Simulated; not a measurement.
# Ta2O6Cd2, r2SCAN: a self-consistent calculation at fixed positions

Program: an electronic-structure code (development build), plane waves with its own PAW datasets. The cell is a known structure type with other elements put in, at an estimated volume, with no exact symmetry. It was generated, and needn't be a real material.

## Input

Lengths are in Å, energies in eV and positions fractional. Keys for the starting density, mixing and convergence are left out.

```yaml
crystal:
  lattice:
    - [5.40803503, -0.11439687, 0.10035179]
    - [-2.80308858, 4.88071947, -0.02250582]
    - [0.14904214, -3.18925264, 4.6144858]
  atoms:
    - { symbol: Ta, position: [0.004522, 0.998475, 0.989758] }
    - { symbol: Ta, position: [0.499189, 0.997545, 0.496435] }
    - { symbol: O, position: [0.812641, 0.512291, 0.758227] }
    - { symbol: O, position: [0.240061, 0.052209, 0.744905] }
    - { symbol: O, position: [0.702399, 0.944633, 0.754872] }
    - { symbol: O, position: [0.744004, 0.943035, 0.249775] }
    - { symbol: O, position: [0.206108, 0.512471, 0.251195] }
    - { symbol: O, position: [0.308454, 0.058321, 0.2596] }
    - { symbol: Cd, position: [0.253757, 0.500631, 0.745163] }
    - { symbol: Cd, position: [0.743732, 0.493422, 0.241485] }
kpoints:
  mp_grid: { grid: [4, 5, 4], shift: [0.0, 0.0, 0.5] }
magnetization:
  spin_polarized: false
scf:
  occupations: { method: fermi_dirac }
  lower_state_search: "off"
hamiltonian:
  pseudopotentials: { kind: paw }
  xc: r2scan
basis:
  ecutwfc: 500
```

## Result

- Free energy: -39842.3892 eV per cell, -3984.2389 eV per atom (its zero depends on the PAW datasets)
- Energy extrapolated to zero smearing: -39842.3297 eV per cell
- Valence electrons: 102
- k-points at the start of the run: 40
- Spin: not polarised

Electrons near each atom are the smooth valence density's integral over a sphere (radii in Å: Ta 1.40, O 0.95, Cd 1.40). The spheres may overlap, only waves up to 11 Å⁻¹ are summed, and the values aren't ionic charges.

| Atom | Electrons |
|---|---|
| Ta 1 | 12.04 |
| Ta 2 | 12.01 |
| O 3 | 5.79 |
| O 4 | 5.91 |
| O 5 | 5.79 |
| O 6 | 5.86 |
| O 7 | 5.79 |
| O 8 | 5.78 |
| Cd 9 | 18.54 |
| Cd 10 | 18.54 |

Long-wave Fourier components of the smooth valence density, as its integral over the cell times exp(-iG·r), in electrons:

| h k l | d, Å | Re | Im |
|---|---|---|---|
| 0 0 1 | 4.630 | 0.28 | 0.37 |
| 0 1 -1 | 4.536 | -0.05 | -0.28 |
| 1 -1 0 | 4.500 | 0.74 | -0.19 |
| 1 0 0 | 4.443 | -0.89 | -0.37 |
| 1 -1 1 | 3.998 | -5.56 | 0.48 |
| 0 1 0 | 3.983 | -5.46 | 0.51 |
| 1 0 -1 | 3.787 | -5.40 | -0.37 |
| 1 0 1 | 2.830 | 30.2 | 3.66 |
| 1 -2 1 | 2.814 | 28.1 | 0.59 |
| 0 1 -2 | 2.801 | 29.9 | -3.28 |
| 1 -1 -1 | 2.779 | 29.5 | -2.55 |
| 1 1 -1 | 2.712 | 27.1 | -0.38 |
| 2 -1 0 | 2.701 | 27.1 | -0.94 |
| 1 -1 2 | 2.432 | -0.78 | -0.09 |

This state isn't known to be the ground state.
